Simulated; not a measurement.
# SbZn3, a composed functional: a self-consistent calculation at fixed positions

Program: an electronic-structure code (development build), plane waves with its own PAW datasets. The cell is a known structure type with other elements put in, then strained and with its atoms displaced. It was generated, and needn't be a real material.

## Input

Lengths are in Å, energies in eV and positions fractional. Keys for the starting density, mixing and convergence are left out.

```yaml
crystal:
  lattice:
    - [4.177451, 0.029876, -0.000151]
    - [0.029876, 4.169199, -0.00687]
    - [-0.000151, -0.00687, 4.039688]
  atoms:
    - { symbol: Sb, position: [0.984708, 0.991926, 0.049545] }
    - { symbol: Zn, position: [0.972568, 0.477, 0.487022] }
    - { symbol: Zn, position: [0.543549, 0.004791, 0.507083] }
    - { symbol: Zn, position: [0.515387, 0.480846, 0.997244] }
kpoints:
  mp_grid: { grid: [4, 4, 5], shift: [0.0, 0.0, 0.5] }
magnetization:
  spin_polarized: false
scf:
  occupations: { method: fermi_dirac }
  lower_state_search: "off"
hamiltonian:
  pseudopotentials: { kind: paw }
  xc: { exchange: r2scan, correlation: pbesol }
basis:
  ecutwfc: 500
```

## Result

- Free energy: -16498.9272 eV per cell, -4124.7318 eV per atom (its zero depends on the PAW datasets)
- Energy extrapolated to zero smearing: -16498.9049 eV per cell
- Valence electrons: 51
- k-points at the start of the run: 42
- Spin: not polarised

Electrons near each atom are the smooth valence density's integral over a sphere (radii in Å: Sb 1.40, Zn 1.40). The spheres may overlap, only waves up to 11 Å⁻¹ are summed, and the values aren't ionic charges.

| Atom | Electrons |
|---|---|
| Sb 1 | 13.27 |
| Zn 2 | 11.26 |
| Zn 3 | 11.26 |
| Zn 4 | 11.19 |

Long-wave Fourier components of the smooth valence density, as its integral over the cell times exp(-iG·r), in electrons:

| h k l | d, Å | Re | Im |
|---|---|---|---|
| 1 0 0 | 4.177 | 1.52 | 6.34 |
| 0 1 0 | 4.169 | 1.47 | -2.32 |
| 0 0 1 | 4.040 | 0.75 | -3.53 |
| 1 1 0 | 2.972 | 1.15 | 1.39 |
| 1 -1 0 | 2.930 | 0.45 | 0.37 |
| 0 1 -1 | 2.906 | -0.15 | 2.63 |
| 1 0 -1 | 2.904 | -0.46 | 1.73 |
| 1 0 1 | 2.904 | 0.05 | -5.91 |
| 0 1 1 | 2.896 | -0.02 | -0.88 |
| 1 1 -1 | 2.397 | 28.0 | 3.01 |
| 1 1 1 | 2.391 | 28.0 | -0.51 |
| 1 -1 1 | 2.374 | 28.2 | -4.57 |
| 1 -1 -1 | 2.369 | 28.1 | -1.09 |
| 2 0 0 | 2.089 | 24.3 | -1.33 |

This state isn't known to be the ground state.
